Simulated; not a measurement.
# AuGd2Ge4Al6, PBE: a self-consistent calculation at fixed positions

Program: an electronic-structure code (development build), plane waves with its own PAW datasets. The cell is a known structure type with other elements put in, at an estimated volume. It was generated, and needn't be a real material.

## Input

Lengths are in Å, energies in eV and positions fractional. Keys for the starting density, mixing and convergence are left out.

```yaml
crystal:
  lattice:
    - [4.287855, 0.0, 0.0]
    - [-2.143928, 3.713392, 0.0]
    - [-2.143928, 1.237797, 17.320607]
  atoms:
    - { symbol: Au, position: [0.0, 0.0, 0.0] }
    - { symbol: Gd, position: [0.43407, 0.56593, 0.30231] }
    - { symbol: Gd, position: [0.56593, 0.43407, 0.69769] }
    - { symbol: Ge, position: [0.13538, 0.86462, 0.40614] }
    - { symbol: Ge, position: [0.86462, 0.13538, 0.59386] }
    - { symbol: Ge, position: [0.73343, 0.26657, 0.20019] }
    - { symbol: Ge, position: [0.26657, 0.73343, 0.79981] }
    - { symbol: Al, position: [0.81469, 0.18531, 0.44397] }
    - { symbol: Al, position: [0.18531, 0.81469, 0.55603] }
    - { symbol: Al, position: [0.68268, 0.31732, 0.04794] }
    - { symbol: Al, position: [0.31732, 0.68268, 0.95206] }
    - { symbol: Al, position: [0.05126, 0.94874, 0.15378] }
    - { symbol: Al, position: [0.94874, 0.05126, 0.84622] }
kpoints:
  mp_grid: { grid: [5, 5, 1], shift: [0.5, 0.5, 0.5] }
magnetization:
  spin_polarized: false
scf:
  occupations: { method: fermi_dirac }
  lower_state_search: "off"
hamiltonian:
  pseudopotentials: { kind: paw }
  xc: pbe
basis:
  ecutwfc: 420
```

## Result

- Free energy: -52210.6710 eV per cell, -4016.2055 eV per atom (its zero depends on the PAW datasets)
- Energy extrapolated to zero smearing: -52209.7652 eV per cell
- Valence electrons: 129
- k-points at the start of the run: 9
- Spin: not polarised

Electrons near each atom are the smooth valence density's integral over a sphere (radii in Å: Au 1.40, Gd 1.40, Ge 1.40, Al 1.40). The spheres may overlap, only waves up to 11 Å⁻¹ are summed, and the values aren't ionic charges.

| Atom | Electrons |
|---|---|
| Au 1 | 18.18 |
| Gd 2 | 15.84 |
| Gd 3 | 15.84 |
| Ge 4 | 13.18 |
| Ge 5 | 13.18 |
| Ge 6 | 13.13 |
| Ge 7 | 13.13 |
| Al 8 | 2.12 |
| Al 9 | 2.12 |
| Al 10 | 2.15 |
| Al 11 | 2.15 |
| Al 12 | 2.06 |
| Al 13 | 2.06 |

Long-wave Fourier components of the smooth valence density, as its integral over the cell times exp(-iG·r), in electrons:

| h k l | d, Å | Re | Im |
|---|---|---|---|
| 0 0 1 | 17.321 | -3.79 | 0.00 |
| 0 0 2 | 8.660 | -13.7 | 0.00 |
| 0 0 3 | 5.774 | 23.4 | 0.00 |
| 0 0 4 | 4.330 | 12.0 | 0.00 |
| 1 -1 -1 | 3.704 | 5.06 | 0.00 |
| 1 0 0 | 3.704 | 5.04 | 0.00 |
| 0 1 0 | 3.704 | 5.04 | 0.00 |
| 1 -1 0 | 3.676 | 5.12 | 0.00 |
| 1 0 -1 | 3.676 | 5.14 | 0.00 |
| 0 1 1 | 3.676 | 5.14 | 0.00 |
| 1 -1 -2 | 3.570 | 10.4 | 0.00 |
| 1 0 1 | 3.570 | 10.4 | 0.00 |
| 0 1 -1 | 3.570 | 10.4 | 0.00 |
| 1 -1 1 | 3.497 | 4.64 | 0.00 |

This state isn't known to be the ground state.
